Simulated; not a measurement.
# SrO5GeTe, LDA with spin-orbit coupling: a self-consistent calculation at fixed positions

Program: an electronic-structure code (development build), plane waves with its own PAW datasets. The cell is a crystal's, with a point defect. It was generated, and needn't be a real material.

## Input

Lengths are in Å, energies in eV and positions fractional. Keys for the starting density, mixing and convergence are left out.

```yaml
crystal:
  lattice:
    - [2.50272, 4.346256, 0.024567]
    - [-2.656157, 4.434843, -0.012103]
    - [0.039118, 0.007676, 5.581751]
  atoms:
    - { symbol: Sr, position: [0.024024, 0.988693, 0.002215] }
    - { symbol: O, position: [0.981895, 0.359361, 0.282564] }
    - { symbol: O, position: [0.610204, 0.008156, 0.353096] }
    - { symbol: O, position: [0.983416, 0.640339, 0.72078] }
    - { symbol: O, position: [0.602082, 0.411213, 0.690426] }
    - { symbol: O, position: [0.406153, 0.960811, 0.683122] }
    - { symbol: Ge, position: [0.681401, 0.662274, 0.502598] }
    - { symbol: Te, position: [0.404272, 0.331665, 0.501653] }
kpoints:
  mp_grid: { grid: [4, 4, 3], shift: [0.0, 0.5, 0.0] }
magnetization:
  noncollinear: true
  spin_orbit: true
scf:
  occupations: { method: fermi_dirac }
hamiltonian:
  pseudopotentials: { kind: paw_fr }
  xc: lda
basis:
  ecutwfc: 420
```

## Result

- Free energy: -17262.8600 eV per cell, -2157.8575 eV per atom (its zero depends on the PAW datasets)
- Energy extrapolated to zero smearing: -17262.8598 eV per cell
- Valence electrons: 70
- k-points at the start of the run: 24
- Spin: spinor wavefunctions, with every site's spin moment under 0.01 μB

Electrons near each atom are the smooth valence density's integral over a sphere (radii in Å: Sr 1.40, O 0.95, Ge 1.40, Te 1.40). The spheres may overlap, only waves up to 11 Å⁻¹ are summed, and the values aren't ionic charges.

| Atom | Electrons |
|---|---|
| Sr 1 | 7.99 |
| O 2 | 5.56 |
| O 3 | 5.99 |
| O 4 | 5.61 |
| O 5 | 6.04 |
| O 6 | 5.71 |
| Ge 7 | 14.47 |
| Te 8 | 15.88 |

Long-wave Fourier components of the smooth valence density, as its integral over the cell times exp(-iG·r), in electrons:

| h k l | d, Å | Re | Im |
|---|---|---|---|
| 0 0 1 | 5.581 | -27.5 | 6.11 |
| 0 1 0 | 4.515 | -6.07 | -2.07 |
| 1 1 0 | 4.389 | -9.65 | 0.34 |
| 1 0 0 | 4.380 | -9.93 | 7.25 |
| 0 1 -1 | 3.529 | 20.4 | 4.89 |
| 0 1 1 | 3.492 | 7.21 | -2.22 |
| 1 0 1 | 3.469 | 23.8 | -10.7 |
| 1 1 1 | 3.455 | 13.7 | 1.00 |
| 1 1 -1 | 3.445 | 15.6 | -5.69 |
| 1 0 -1 | 3.423 | 19.2 | -1.72 |
| 0 0 2 | 2.791 | 6.96 | -2.24 |
| 1 2 0 | 2.583 | 9.84 | -6.51 |
| 1 -1 0 | 2.578 | 9.04 | -8.59 |
| 2 1 0 | 2.508 | 10.4 | -6.77 |

This state isn't known to be the ground state.
